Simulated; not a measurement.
# Ir8Th4, PBE: a self-consistent calculation at fixed positions

Program: an electronic-structure code (development build), plane waves with its own PAW datasets. The cell is a known structure type with other elements put in, then strained and with its atoms displaced. It was generated, and needn't be a real material.

## Input

Lengths are in Å, energies in eV and positions fractional. Keys for the starting density, mixing and convergence are left out.

```yaml
crystal:
  lattice:
    - [3.357466, 5.380422, 0.165414]
    - [-2.950037, 5.145192, 0.148669]
    - [0.027072, 0.29316, 10.184113]
  atoms:
    - { symbol: Ir, position: [0.813059, 0.844035, 0.25281] }
    - { symbol: Ir, position: [0.130038, 0.678932, 0.758422] }
    - { symbol: Ir, position: [0.323968, 0.859955, 0.263477] }
    - { symbol: Ir, position: [0.144336, 0.191397, 0.787066] }
    - { symbol: Ir, position: [0.872252, 0.346867, 0.232781] }
    - { symbol: Ir, position: [0.690988, 0.194877, 0.76166] }
    - { symbol: Ir, position: [0.000479, 0.966755, 0.001567] }
    - { symbol: Ir, position: [0.974238, 0.02761, 0.515029] }
    - { symbol: Th, position: [0.32411, 0.318235, 0.064379] }
    - { symbol: Th, position: [0.653057, 0.682448, 0.539345] }
    - { symbol: Th, position: [0.312646, 0.303332, 0.422905] }
    - { symbol: Th, position: [0.647466, 0.68477, 0.948577] }
kpoints:
  mp_grid: { grid: [3, 4, 2], shift: [0.5, 0.5, 0.5] }
magnetization:
  spin_polarized: false
scf:
  occupations: { method: gaussian, width: 0.0391 }
  lower_state_search: "off"
hamiltonian:
  pseudopotentials: { kind: paw }
  xc: pbe
basis:
  ecutwfc: 420
```

## Result

- Free energy: -148411.4078 eV per cell, -12367.6173 eV per atom (its zero depends on the PAW datasets)
- Energy extrapolated to zero smearing: -148411.4001 eV per cell
- Valence electrons: 184
- k-points at the start of the run: 12
- Spin: not polarised

Electrons near each atom are the smooth valence density's integral over a sphere (radii in Å: Ir 1.40, Th 1.40). The spheres may overlap, only waves up to 11 Å⁻¹ are summed, and the values aren't ionic charges.

| Atom | Electrons |
|---|---|
| Ir 1 | 15.50 |
| Ir 2 | 15.46 |
| Ir 3 | 15.52 |
| Ir 4 | 15.51 |
| Ir 5 | 15.53 |
| Ir 6 | 15.48 |
| Ir 7 | 15.51 |
| Ir 8 | 15.46 |
| Th 9 | 8.37 |
| Th 10 | 8.34 |
| Th 11 | 8.38 |
| Th 12 | 8.33 |

Long-wave Fourier components of the smooth valence density, as its integral over the cell times exp(-iG·r), in electrons:

| h k l | d, Å | Re | Im |
|---|---|---|---|
| 0 0 1 | 10.171 | 6.09 | -2.19 |
| 1 0 0 | 5.587 | 34.9 | 2.98 |
| 1 1 0 | 5.245 | 18.4 | -4.24 |
| 0 1 0 | 5.225 | 28.2 | -2.47 |
| 0 0 2 | 5.085 | -31.5 | 8.58 |
| 1 0 1 | 4.966 | 11.9 | 2.57 |
| 1 0 -1 | 4.830 | -5.59 | -8.10 |
| 1 1 1 | 4.777 | -16.8 | 13.3 |
| 0 1 1 | 4.700 | 13.2 | -3.69 |
| 0 1 -1 | 4.597 | -15.5 | 2.79 |
| 1 1 -1 | 4.555 | 16.4 | -9.08 |
| 1 0 2 | 3.824 | 4.78 | -1.71 |
| 1 1 2 | 3.762 | 8.06 | -2.69 |
| 1 0 -2 | 3.701 | -9.52 | 2.18 |

This state isn't known to be the ground state.
